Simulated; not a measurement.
# SbNHg3, PBE: a self-consistent calculation at fixed positions

Program: an electronic-structure code (development build), plane waves with its own PAW datasets. The cell is a known structure type with other elements put in, then strained and with its atoms displaced. It was generated, and needn't be a real material.

## Input

Lengths are in Å, energies in eV and positions fractional. Keys for the starting density, mixing and convergence are left out.

```yaml
crystal:
  lattice:
    - [4.646518, -0.036012, 0.014474]
    - [-0.036012, 4.6558, 0.00647]
    - [0.014474, 0.00647, 4.704846]
  atoms:
    - { symbol: Sb, position: [0.977027, 0.016288, 0.976215] }
    - { symbol: "N", position: [0.483393, 0.470013, 0.49415] }
    - { symbol: Hg, position: [0.50267, 0.533107, 0.000293] }
    - { symbol: Hg, position: [0.010786, 0.501202, 0.514769] }
    - { symbol: Hg, position: [0.503942, 0.985568, 0.495951] }
kpoints:
  mp_grid: { grid: [4, 4, 4], shift: [0.5, 0.5, 0.5] }
magnetization:
  spin_polarized: false
scf:
  occupations: { method: fermi_dirac }
  lower_state_search: "off"
hamiltonian:
  pseudopotentials: { kind: paw }
  xc: pbe
basis:
  ecutwfc: 420
```

## Result

- Free energy: -48304.5428 eV per cell, -9660.9086 eV per atom (its zero depends on the PAW datasets)
- Energy extrapolated to zero smearing: -48304.4968 eV per cell
- Valence electrons: 80
- k-points at the start of the run: 32
- Spin: not polarised

Electrons near each atom are the smooth valence density's integral over a sphere (radii in Å: Sb 1.40, N 1.02, Hg 1.40). The spheres may overlap, only waves up to 11 Å⁻¹ are summed, and the values aren't ionic charges.

| Atom | Electrons |
|---|---|
| Sb 1 | 12.98 |
| N 2 | 4.64 |
| Hg 3 | 18.55 |
| Hg 4 | 18.58 |
| Hg 5 | 18.57 |

Long-wave Fourier components of the smooth valence density, as its integral over the cell times exp(-iG·r), in electrons:

| h k l | d, Å | Re | Im |
|---|---|---|---|
| 0 0 1 | 4.705 | -8.79 | 2.66 |
| 0 1 0 | 4.655 | -8.43 | 2.93 |
| 1 0 0 | 4.646 | -8.85 | 0.83 |
| 1 0 1 | 3.316 | -0.60 | 5.69 |
| 1 -1 0 | 3.314 | -0.74 | 6.95 |
| 0 1 1 | 3.314 | -0.11 | 1.16 |
| 0 1 -1 | 3.304 | -0.40 | 1.20 |
| 1 0 -1 | 3.296 | -0.35 | -0.63 |
| 1 1 0 | 3.263 | -0.75 | -1.43 |
| 1 -1 1 | 2.713 | 38.2 | 2.65 |
| 1 -1 -1 | 2.706 | 38.8 | 2.12 |
| 1 1 1 | 2.689 | 38.4 | -2.87 |
| 1 1 -1 | 2.674 | 38.4 | -3.46 |
| 0 0 2 | 2.352 | 38.4 | 0.90 |

This state isn't known to be the ground state.
